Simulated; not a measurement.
# Ba2IClO6, PBEsol with spin-orbit coupling: a self-consistent calculation at fixed positions

Program: an electronic-structure code (development build), plane waves with its own PAW datasets. The cell is a known structure type with other elements put in, at an estimated volume. It was generated, and needn't be a real material.

## Input

Lengths are in Å, energies in eV and positions fractional. Keys for the starting density, mixing and convergence are left out.

```yaml
crystal:
  lattice:
    - [0.0, 4.394785, 4.394785]
    - [4.394785, 0.0, 4.394785]
    - [4.394785, 4.394785, 0.0]
  atoms:
    - { symbol: Ba, position: [0.25, 0.25, 0.25] }
    - { symbol: Ba, position: [0.75, 0.75, 0.75] }
    - { symbol: I, position: [0.5, 0.5, 0.5] }
    - { symbol: Cl, position: [0.0, 0.0, 0.0] }
    - { symbol: O, position: [0.7568, 0.2432, 0.2432] }
    - { symbol: O, position: [0.2432, 0.7568, 0.2432] }
    - { symbol: O, position: [0.2432, 0.7568, 0.7568] }
    - { symbol: O, position: [0.7568, 0.2432, 0.7568] }
    - { symbol: O, position: [0.2432, 0.2432, 0.7568] }
    - { symbol: O, position: [0.7568, 0.7568, 0.2432] }
kpoints:
  mp_grid: { grid: [4, 4, 4], shift: [0.0, 0.0, 0.0] }
magnetization:
  noncollinear: true
  spin_orbit: true
scf:
  occupations: { method: fermi_dirac }
hamiltonian:
  pseudopotentials: { kind: paw_fr }
  xc: pbesol
total_charge: 1
basis:
  ecutwfc: 420
```

## Result

- Free energy: -23597.8835 eV per cell, -2359.7884 eV per atom (its zero depends on the PAW datasets)
- Energy extrapolated to zero smearing: -23597.8331 eV per cell
- Valence electrons: 79
- k-points at the start of the run: 8
- Spin: spinor wavefunctions, with every site's spin moment under 0.01 μB

Electrons near each atom are the smooth valence density's integral over a sphere (radii in Å: Ba 1.40, I 1.40, Cl 1.28, O 0.95). The spheres may overlap, only waves up to 11 Å⁻¹ are summed, and the values aren't ionic charges.

| Atom | Electrons |
|---|---|
| Ba 1 | 7.24 |
| Ba 2 | 7.24 |
| I 3 | 14.77 |
| Cl 4 | 5.88 |
| O 5 | 5.40 |
| O 6 | 5.40 |
| O 7 | 5.40 |
| O 8 | 5.40 |
| O 9 | 5.40 |
| O 10 | 5.40 |

Long-wave Fourier components of the smooth valence density, as its integral over the cell times exp(-iG·r), in electrons:

| h k l | d, Å | Re | Im |
|---|---|---|---|
| 0 0 1 | 5.075 | -6.88 | 0.00 |
| 0 1 0 | 5.075 | -6.88 | 0.00 |
| 1 0 0 | 5.075 | -6.88 | 0.00 |
| 1 1 1 | 5.075 | -6.88 | 0.00 |
| 0 1 1 | 4.395 | 16.4 | 0.00 |
| 1 0 1 | 4.395 | 16.4 | 0.00 |
| 1 1 0 | 4.395 | 16.4 | 0.00 |
| 0 1 -1 | 3.108 | 11.7 | 0.00 |
| 1 0 -1 | 3.108 | 11.7 | 0.00 |
| 1 1 2 | 3.108 | 11.7 | 0.00 |
| 1 2 1 | 3.108 | 11.7 | 0.00 |
| 1 -1 0 | 3.108 | 11.7 | 0.00 |
| 2 1 1 | 3.108 | 11.7 | 0.00 |
| 0 1 2 | 2.650 | -6.58 | 0.00 |

This state isn't known to be the ground state.
